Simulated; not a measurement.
# GaMn3N, PBE: a self-consistent calculation at fixed positions

Program: an electronic-structure code (development build), plane waves with its own PAW datasets. The cell is strained, with displaced atoms. It was generated, and needn't be a real material.

## Input

Lengths are in Å, energies in eV and positions fractional. Keys for the starting density, mixing and convergence are left out.

```yaml
crystal:
  lattice:
    - [3.860561, -0.045078, -0.033239]
    - [-0.045078, 3.901446, 0.009679]
    - [-0.033239, 0.009679, 3.780242]
  atoms:
    - { symbol: Ga, position: [0.992837, 0.000123, 0.023976] }
    - { symbol: Mn, position: [0.993335, 0.498014, 0.500673] }
    - { symbol: Mn, position: [0.493722, 0.98312, 0.482703] }
    - { symbol: Mn, position: [0.493806, 0.503082, 0.979471] }
    - { symbol: "N", position: [0.483627, 0.495659, 0.483217] }
kpoints:
  mp_grid: { grid: [5, 5, 5], shift: [0.0, 0.5, 0.0] }
magnetization:
  spin_polarized: false
scf:
  occupations: { method: fermi_dirac }
  lower_state_search: "off"
hamiltonian:
  pseudopotentials: { kind: paw }
  xc: pbe
basis:
  ecutwfc: 420
```

## Result

- Free energy: -15864.4436 eV per cell, -3172.8887 eV per atom (its zero depends on the PAW datasets)
- Energy extrapolated to zero smearing: -15864.3051 eV per cell
- Valence electrons: 63
- k-points at the start of the run: 63
- Spin: not polarised

Electrons near each atom are the smooth valence density's integral over a sphere (radii in Å: Ga 1.40, Mn 1.40, N 1.02). The spheres may overlap, only waves up to 11 Å⁻¹ are summed, and the values aren't ionic charges.

| Atom | Electrons |
|---|---|
| Ga 1 | 12.24 |
| Mn 2 | 15.15 |
| Mn 3 | 15.11 |
| Mn 4 | 15.26 |
| N 5 | 5.25 |

Long-wave Fourier components of the smooth valence density, as the integral over the cell of the density times exp(-iG·r), in electrons:

| h k l | d, Å | Re | Im |
|---|---|---|---|
| 0 1 0 | 3.901 | -5.56 | 1.26 |
| 1 0 0 | 3.859 | -5.45 | -0.37 |
| 0 0 1 | 3.780 | -5.53 | -1.64 |
| 1 -1 0 | 2.776 | 1.83 | 1.60 |
| 1 0 -1 | 2.724 | 1.69 | 1.43 |
| 0 1 1 | 2.721 | 1.98 | -4.01 |
| 1 1 0 | 2.712 | 1.90 | -0.99 |
| 0 1 -1 | 2.708 | 1.82 | 2.69 |
| 1 0 1 | 2.677 | 1.73 | -0.83 |
| 1 -1 -1 | 2.254 | 29.9 | -0.23 |
| 1 -1 1 | 2.221 | 29.7 | 0.86 |
| 1 1 -1 | 2.213 | 29.5 | 1.27 |
| 1 1 1 | 2.194 | 29.2 | 2.32 |
| 0 2 0 | 1.950 | 30.5 | 1.56 |

This state isn't known to be the ground state. Spin polarisation was switched off, and a magnetic state may lie much lower.
